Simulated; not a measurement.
# YAu3, a composed functional: a self-consistent calculation at fixed positions

Program: an electronic-structure code (development build), plane waves with its own PAW datasets. The cell is a known structure type with other elements put in, then strained and with its atoms displaced. It was generated, and needn't be a real material.

## Input

Lengths are in Å, energies in eV and positions fractional. Keys for the starting density, mixing and convergence are left out.

```yaml
crystal:
  lattice:
    - [4.383097, 0.002607, -0.0014]
    - [0.002607, 4.393947, -0.001171]
    - [-0.0014, -0.001171, 4.392032]
  atoms:
    - { symbol: "Y", position: [0.966497, 0.020069, 0.00038] }
    - { symbol: Au, position: [0.994463, 0.480567, 0.492624] }
    - { symbol: Au, position: [0.53291, 0.019366, 0.503346] }
    - { symbol: Au, position: [0.486069, 0.498586, 0.972335] }
kpoints:
  mp_grid: { grid: [4, 4, 4], shift: [0.5, 0.0, 0.0] }
magnetization:
  spin_polarized: false
scf:
  occupations: { method: methfessel_paxton, width: 0.045 }
  lower_state_search: "off"
hamiltonian:
  pseudopotentials: { kind: paw }
  xc: { exchange: pbe, correlation: pbe }
basis:
  ecutwfc: 420
```

## Result

- Free energy: -43298.7397 eV per cell, -10824.6849 eV per atom (its zero depends on the PAW datasets)
- Energy extrapolated to zero smearing: -43298.7399 eV per cell
- Valence electrons: 68
- k-points at the start of the run: 32
- Spin: not polarised

Electrons near each atom are the smooth valence density's integral over a sphere (radii in Å: Y 1.40, Au 1.40). The spheres may overlap, only waves up to 11 Å⁻¹ are summed, and the values aren't ionic charges.

| Atom | Electrons |
|---|---|
| Y 1 | 8.82 |
| Au 2 | 17.80 |
| Au 3 | 17.83 |
| Au 4 | 17.80 |

Long-wave Fourier components of the smooth valence density, as its integral over the cell times exp(-iG·r), in electrons:

| h k l | d, Å | Re | Im |
|---|---|---|---|
| 0 1 0 | 4.394 | -7.76 | -4.72 |
| 0 0 1 | 4.392 | -7.91 | 2.18 |
| 1 0 0 | 4.383 | -7.49 | 3.86 |
| 0 1 -1 | 3.107 | -6.53 | 3.40 |
| 0 1 1 | 3.106 | -6.57 | 0.86 |
| 1 1 0 | 3.105 | -5.92 | 3.64 |
| 1 0 -1 | 3.103 | -6.95 | 0.08 |
| 1 0 1 | 3.102 | -6.65 | -5.70 |
| 1 -1 0 | 3.101 | -6.90 | 4.89 |
| 1 1 -1 | 2.536 | 33.1 | -2.27 |
| 1 1 1 | 2.534 | 32.5 | 1.58 |
| 1 -1 -1 | 2.534 | 33.3 | -1.50 |
| 1 -1 1 | 2.533 | 33.1 | 2.35 |
| 0 2 0 | 2.197 | 27.3 | -0.66 |

This state isn't known to be the ground state.
